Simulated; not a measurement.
# YTaBa2O6, PBE: a self-consistent calculation at fixed positions

Program: an electronic-structure code (development build), plane waves with its own PAW datasets. The cell is disordered. It was generated, and needn't be a real material.

## Input

Lengths are in Å, energies in eV and positions fractional. Keys for the starting density, mixing and convergence are left out.

```yaml
crystal:
  lattice:
    - [3.798789, -0.676628, -0.466192]
    - [0.500891, 6.288492, 0.377024]
    - [-0.067765, 0.030356, 6.574147]
  atoms:
    - { symbol: "Y", position: [0.785365, 0.51227, 0.360677] }
    - { symbol: Ta, position: [0.117883, 0.592881, 0.882214] }
    - { symbol: Ba, position: [0.249282, 0.106682, 0.503179] }
    - { symbol: Ba, position: [0.29152, 0.07043, 0.009328] }
    - { symbol: O, position: [0.778884, 0.967415, 0.730764] }
    - { symbol: O, position: [0.255342, 0.777256, 0.295262] }
    - { symbol: O, position: [0.510188, 0.393593, 0.753812] }
    - { symbol: O, position: [0.658398, 0.782668, 0.922945] }
    - { symbol: O, position: [0.619612, 0.441716, 0.003268] }
    - { symbol: O, position: [0.877536, 0.303062, 0.705645] }
kpoints:
  mp_grid: { grid: [5, 3, 3], shift: [0.5, 0.0, 0.0] }
magnetization:
  spin_polarized: false
scf:
  occupations: { method: fermi_dirac }
  lower_state_search: "off"
hamiltonian:
  pseudopotentials: { kind: paw }
  xc: pbe
basis:
  ecutwfc: 420
```

## Result

- Free energy: -29077.8905 eV per cell, -2907.7891 eV per atom (its zero depends on the PAW datasets)
- Energy extrapolated to zero smearing: -29077.7709 eV per cell
- Valence electrons: 80
- k-points at the start of the run: 23
- Spin: not polarised

Electrons near each atom are the smooth valence density's integral over a sphere (radii in Å: Y 1.40, Ta 1.40, Ba 1.40, O 0.95). The spheres may overlap, only waves up to 11 Å⁻¹ are summed, and the values aren't ionic charges.

| Atom | Electrons |
|---|---|
| Y 1 | 8.80 |
| Ta 2 | 10.90 |
| Ba 3 | 7.56 |
| Ba 4 | 7.54 |
| O 5 | 5.52 |
| O 6 | 5.55 |
| O 7 | 5.61 |
| O 8 | 5.57 |
| O 9 | 5.65 |
| O 10 | 5.59 |

Long-wave Fourier components of the smooth valence density, as the integral over the cell of the density times exp(-iG·r), in electrons:

| h k l | d, Å | Re | Im |
|---|---|---|---|
| 0 0 1 | 6.510 | 9.21 | 13.9 |
| 0 1 0 | 6.278 | -8.97 | 0.20 |
| 0 1 1 | 4.638 | 1.93 | 6.45 |
| 0 1 -1 | 4.409 | -11.3 | 7.17 |
| 1 0 0 | 3.836 | -0.73 | 2.09 |
| 1 0 -1 | 3.502 | 2.03 | -2.01 |
| 1 -1 0 | 3.422 | -3.10 | -10.4 |
| 0 0 2 | 3.255 | -2.22 | 14.5 |
| 1 -1 -1 | 3.219 | 11.7 | -1.89 |
| 1 1 0 | 3.142 | 1.95 | -5.70 |
| 0 2 0 | 3.139 | 7.78 | 1.94 |
| 1 0 1 | 3.137 | -11.5 | 0.81 |
| 0 1 2 | 2.951 | -9.67 | -10.5 |
| 1 1 -1 | 2.919 | 9.62 | 6.22 |

This state isn't known to be the ground state.
